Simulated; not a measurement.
# NaGdS2, PBE: a self-consistent calculation at fixed positions

Program: an electronic-structure code (development build), plane waves with its own PAW datasets. The cell is strained, with displaced atoms. It was generated, and needn't be a real material.

## Input

Lengths are in Å, energies in eV and positions fractional. Keys for the starting density, mixing and convergence are left out.

```yaml
crystal:
  lattice:
    - [2.035755, 3.516938, -0.005718]
    - [-2.031376, 3.514409, 7.4e-05]
    - [-2.042398, 1.165245, 6.691062]
  atoms:
    - { symbol: Na, position: [0.946445, 0.950037, 0.98089] }
    - { symbol: Gd, position: [0.541306, 0.972012, 0.527124] }
    - { symbol: S, position: [0.328271, 0.472487, 0.707628] }
    - { symbol: S, position: [0.74712, 0.482217, 0.300409] }
kpoints:
  mp_grid: { grid: [5, 5, 3], shift: [0.0, 0.0, 0.5] }
magnetization:
  spin_polarized: false
scf:
  occupations: { method: fermi_dirac }
  lower_state_search: "off"
hamiltonian:
  pseudopotentials: { kind: paw }
  xc: pbe
basis:
  ecutwfc: 420
```

## Result

- Free energy: -12622.1459 eV per cell, -3155.5365 eV per atom (its zero depends on the PAW datasets)
- Energy extrapolated to zero smearing: -12621.7516 eV per cell
- Valence electrons: 39
- k-points at the start of the run: 38
- Spin: not polarised

Electrons near each atom are the smooth valence density's integral over a sphere (radii in Å: Na 1.40, Gd 1.40, S 1.32). The spheres may overlap, only waves up to 11 Å⁻¹ are summed, and the values aren't ionic charges.

| Atom | Electrons |
|---|---|
| Na 1 | 8.24 |
| Gd 2 | 15.94 |
| S 3 | 5.49 |
| S 4 | 5.32 |

Long-wave Fourier components of the smooth valence density, as its integral over the cell times exp(-iG·r), in electrons:

| h k l | d, Å | Re | Im |
|---|---|---|---|
| 0 0 1 | 6.689 | -10.3 | 3.68 |
| 1 0 0 | 3.467 | -6.40 | 5.72 |
| 0 1 1 | 3.467 | -3.21 | 3.13 |
| 1 1 0 | 3.464 | -4.60 | 5.12 |
| 0 0 2 | 3.345 | 12.2 | -1.94 |
| 1 0 -1 | 3.327 | 12.8 | 1.64 |
| 0 1 0 | 3.319 | 11.5 | 3.21 |
| 1 1 1 | 3.316 | 9.71 | 2.73 |
| 0 1 2 | 2.883 | 19.6 | 2.16 |
| 1 1 -1 | 2.881 | 20.1 | 3.89 |
| 1 0 1 | 2.878 | 19.9 | -2.69 |
| 1 0 -2 | 2.652 | -0.03 | -0.72 |
| 0 1 -1 | 2.644 | -1.59 | -1.77 |
| 1 1 2 | 2.642 | -3.14 | 8.55 |

This state isn't known to be the ground state.
